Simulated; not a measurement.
# Pb3Th, r2SCAN: a self-consistent calculation at fixed positions

Program: an electronic-structure code (development build), plane waves with its own PAW datasets. The cell is a known structure type with other elements put in, at an estimated volume. It was generated, and needn't be a real material.

## Input

Lengths are in Å, energies in eV and positions fractional. Keys for the starting density, mixing and convergence are left out.

```yaml
crystal:
  lattice:
    - [4.869493, 0.0, 0.0]
    - [0.0, 4.869493, 0.0]
    - [0.0, 0.0, 4.869493]
  atoms:
    - { symbol: Pb, position: [0.0, 0.5, 0.5] }
    - { symbol: Pb, position: [0.5, 0.0, 0.5] }
    - { symbol: Pb, position: [0.5, 0.5, 0.0] }
    - { symbol: Th, position: [0.0, 0.0, 0.0] }
kpoints:
  mp_grid: { grid: [4, 4, 4], shift: [0.0, 0.0, 0.0] }
magnetization:
  spin_polarized: false
scf:
  occupations: { method: fermi_dirac }
  lower_state_search: "off"
hamiltonian:
  pseudopotentials: { kind: paw }
  xc: r2scan
basis:
  ecutwfc: 500
```

## Result

- Free energy: -49008.4092 eV per cell, -12252.1023 eV per atom (its zero depends on the PAW datasets)
- Energy extrapolated to zero smearing: -49008.3443 eV per cell
- Valence electrons: 54
- k-points at the start of the run: 10
- Spin: not polarised

Electrons near each atom are the smooth valence density's integral over a sphere (radii in Å: Pb 1.40, Th 1.40). The spheres may overlap, only waves up to 11 Å⁻¹ are summed, and the values aren't ionic charges.

| Atom | Electrons |
|---|---|
| Pb 1 | 12.11 |
| Pb 2 | 12.11 |
| Pb 3 | 12.11 |
| Th 4 | 8.48 |

Long-wave Fourier components of the smooth valence density, as its integral over the cell times exp(-iG·r), in electrons:

| h k l | d, Å | Re | Im |
|---|---|---|---|
| 0 0 1 | 4.870 | -3.31 | 0.00 |
| 0 1 0 | 4.870 | -3.31 | 0.00 |
| 1 0 0 | 4.870 | -3.31 | 0.00 |
| 0 1 1 | 3.443 | -3.83 | 0.00 |
| 0 1 -1 | 3.443 | -3.83 | 0.00 |
| 1 0 1 | 3.443 | -3.83 | 0.00 |
| 1 0 -1 | 3.443 | -3.83 | 0.00 |
| 1 1 0 | 3.443 | -3.83 | 0.00 |
| 1 -1 0 | 3.443 | -3.83 | 0.00 |
| 1 1 1 | 2.811 | 24.2 | 0.00 |
| 1 1 -1 | 2.811 | 24.2 | 0.00 |
| 1 -1 1 | 2.811 | 24.2 | 0.00 |
| 1 -1 -1 | 2.811 | 24.2 | 0.00 |
| 0 0 2 | 2.435 | 19.6 | 0.00 |

This state isn't known to be the ground state.
